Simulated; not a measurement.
# C4Zr2, r2SCAN: a self-consistent calculation at fixed positions

Program: an electronic-structure code (development build), plane waves with its own PAW datasets. The cell is a known structure type with other elements put in, at an estimated volume. It was generated, and needn't be a real material.

## Input

Lengths are in Å, energies in eV and positions fractional. Keys for the starting density, mixing and convergence are left out.

```yaml
crystal:
  lattice:
    - [0.0, 3.328511, 3.328511]
    - [3.328511, 0.0, 3.328511]
    - [3.328511, 3.328511, 0.0]
  atoms:
    - { symbol: C, position: [0.625, 0.625, 0.625] }
    - { symbol: C, position: [0.125, 0.625, 0.625] }
    - { symbol: C, position: [0.625, 0.625, 0.125] }
    - { symbol: C, position: [0.625, 0.125, 0.625] }
    - { symbol: Zr, position: [0.0, 0.0, 0.0] }
    - { symbol: Zr, position: [0.25, 0.25, 0.25] }
kpoints:
  mp_grid: { grid: [5, 5, 5], shift: [0.0, 0.0, 0.0] }
magnetization:
  spin_polarized: false
scf:
  occupations: { method: fermi_dirac, width: 0.043 }
  lower_state_search: "off"
hamiltonian:
  pseudopotentials: { kind: paw }
  xc: r2scan
basis:
  ecutwfc: 500
```

## Result

- Free energy: -9384.4270 eV per cell, -1564.0712 eV per atom (its zero depends on the PAW datasets)
- Energy extrapolated to zero smearing: -9384.4225 eV per cell
- Valence electrons: 40
- k-points at the start of the run: 10
- Spin: not polarised

Electrons near each atom are the smooth valence density's integral over a sphere (radii in Å: C 1.06, Zr 1.40). The spheres may overlap, only waves up to 11 Å⁻¹ are summed, and the values aren't ionic charges.

| Atom | Electrons |
|---|---|
| C 1 | 3.29 |
| C 2 | 3.29 |
| C 3 | 3.29 |
| C 4 | 3.29 |
| Zr 5 | 10.07 |
| Zr 6 | 10.07 |

Long-wave Fourier components of the smooth valence density, as its integral over the cell times exp(-iG·r), in electrons:

| h k l | d, Å | Re | Im |
|---|---|---|---|
| 0 0 1 | 3.843 | 3.54 | -3.54 |
| 0 1 0 | 3.843 | 3.54 | -3.54 |
| 1 0 0 | 3.843 | 3.54 | -3.54 |
| 1 1 1 | 3.843 | 3.54 | 3.54 |
| 0 1 -1 | 2.354 | 8.23 | 0.00 |
| 1 0 -1 | 2.354 | 8.23 | 0.00 |
| 1 1 2 | 2.354 | 8.23 | 0.00 |
| 1 2 1 | 2.354 | 8.23 | 0.00 |
| 1 -1 0 | 2.354 | 8.23 | 0.00 |
| 2 1 1 | 2.354 | 8.23 | 0.00 |
| 0 1 2 | 2.007 | 4.80 | 4.80 |
| 0 2 1 | 2.007 | 4.80 | 4.80 |
| 1 0 2 | 2.007 | 4.80 | 4.80 |
| 1 1 -1 | 2.007 | 4.80 | -4.80 |

This state isn't known to be the ground state.
